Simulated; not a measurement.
# Ba2Cd, r2SCAN: a self-consistent calculation at fixed positions

Program: an electronic-structure code (development build), plane waves with its own PAW datasets. The cell is a crystal's, with a point defect. It was generated, and needn't be a real material.

## Input

Lengths are in Å, energies in eV and positions fractional. Keys for the starting density, mixing and convergence are left out.

```yaml
crystal:
  lattice:
    - [0.006968, 4.268266, 0.006902]
    - [4.275826, 0.006968, -0.008971]
    - [2.157355, 2.125338, -7.580287]
  atoms:
    - { symbol: Ba, position: [0.976892, 0.965907, 0.037065] }
    - { symbol: Ba, position: [0.379325, 0.397609, 0.247142] }
    - { symbol: Cd, position: [0.617568, 0.63167, 0.73414] }
kpoints:
  mp_grid: { grid: [5, 5, 3], shift: [0.0, 0.0, 0.5] }
magnetization:
  spin_polarized: false
scf:
  occupations: { method: fermi_dirac }
  lower_state_search: "off"
hamiltonian:
  pseudopotentials: { kind: paw }
  xc: r2scan
basis:
  ecutwfc: 500
```

## Result

- Free energy: -20195.8690 eV per cell, -6731.9563 eV per atom (its zero depends on the PAW datasets)
- Energy extrapolated to zero smearing: -20195.8154 eV per cell
- Valence electrons: 40
- k-points at the start of the run: 38
- Spin: not polarised

Electrons near each atom are the smooth valence density's integral over a sphere (radii in Å: Ba 1.40, Cd 1.40). The spheres may overlap, only waves up to 11 Å⁻¹ are summed, and the values aren't ionic charges.

| Atom | Electrons |
|---|---|
| Ba 1 | 7.47 |
| Ba 2 | 7.46 |
| Cd 3 | 18.59 |

Long-wave Fourier components of the smooth valence density, as its integral over the cell times exp(-iG·r), in electrons:

| h k l | d, Å | Re | Im |
|---|---|---|---|
| 0 0 1 | 7.579 | 6.25 | 8.50 |
| 0 1 1 | 4.120 | -8.59 | -7.88 |
| 1 0 0 | 4.112 | -10.4 | 7.94 |
| 0 1 0 | 4.111 | -9.88 | 9.78 |
| 1 0 1 | 4.105 | -7.96 | -9.56 |
| 0 0 2 | 3.790 | -15.5 | -5.40 |
| 0 1 2 | 3.271 | 18.3 | -6.87 |
| 1 0 -1 | 3.266 | 16.7 | 8.05 |
| 0 1 -1 | 3.257 | 17.0 | 7.05 |
| 1 0 2 | 3.255 | 18.5 | -5.74 |
| 1 1 1 | 3.026 | 20.1 | 1.33 |
| 1 -1 0 | 3.016 | 20.1 | 1.35 |
| 1 1 2 | 2.811 | -0.11 | 9.38 |
| 1 1 0 | 2.809 | 3.26 | -8.95 |

This state isn't known to be the ground state.
